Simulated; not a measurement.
# Tb3NP, PBE: a self-consistent calculation at fixed positions

Program: an electronic-structure code (development build), plane waves with its own PAW datasets. The cell is a known structure type with other elements put in, then strained and with its atoms displaced. It was generated, and needn't be a real material.

## Input

Lengths are in Å, energies in eV and positions fractional. Keys for the starting density, mixing and convergence are left out.

```yaml
crystal:
  lattice:
    - [4.733268, 0.000391, -9.4e-05]
    - [0.000391, 4.731425, 0.00116]
    - [-9.4e-05, 0.00116, 4.728798]
  atoms:
    - { symbol: Tb, position: [0.008021, 0.507192, 0.556736] }
    - { symbol: Tb, position: [0.521834, 0.993367, 0.500379] }
    - { symbol: Tb, position: [0.496514, 0.518102, 0.006512] }
    - { symbol: "N", position: [0.482118, 0.524054, 0.505711] }
    - { symbol: P, position: [0.970566, 0.004246, 0.98567] }
kpoints:
  mp_grid: { grid: [4, 4, 4], shift: [0.0, 0.0, 0.5] }
magnetization:
  spin_polarized: false
scf:
  occupations: { method: fermi_dirac }
  lower_state_search: "off"
hamiltonian:
  pseudopotentials: { kind: paw }
  xc: pbe
basis:
  ecutwfc: 420
```

## Result

- Free energy: -30961.2051 eV per cell, -6192.2410 eV per atom (its zero depends on the PAW datasets)
- Energy extrapolated to zero smearing: -30960.1120 eV per cell
- Valence electrons: 67
- k-points at the start of the run: 32
- Spin: not polarised

Electrons near each atom are the smooth valence density's integral over a sphere (radii in Å: Tb 1.40, N 1.02, P 1.39). The spheres may overlap, only waves up to 11 Å⁻¹ are summed, and the values aren't ionic charges.

| Atom | Electrons |
|---|---|
| Tb 1 | 17.05 |
| Tb 2 | 17.05 |
| Tb 3 | 17.03 |
| N 4 | 4.92 |
| P 5 | 4.29 |

Long-wave Fourier components of the smooth valence density, as its integral over the cell times exp(-iG·r), in electrons:

| h k l | d, Å | Re | Im |
|---|---|---|---|
| 1 0 0 | 4.733 | -16.1 | 1.13 |
| 0 1 0 | 4.731 | -16.0 | 3.64 |
| 0 0 1 | 4.729 | -15.2 | 5.22 |
| 1 1 0 | 3.347 | -6.49 | 1.46 |
| 1 -1 0 | 3.346 | -6.62 | 5.51 |
| 0 1 1 | 3.345 | -7.44 | -4.08 |
| 1 0 -1 | 3.345 | -6.06 | -5.51 |
| 1 0 1 | 3.345 | -5.71 | 4.39 |
| 0 1 -1 | 3.344 | -7.12 | 3.53 |
| 1 1 1 | 2.732 | 29.4 | -6.65 |
| 1 -1 -1 | 2.732 | 29.8 | 2.94 |
| 1 1 -1 | 2.731 | 30.2 | 1.33 |
| 1 -1 1 | 2.731 | 29.7 | -5.08 |
| 2 0 0 | 2.367 | 31.4 | -2.17 |

This state isn't known to be the ground state.
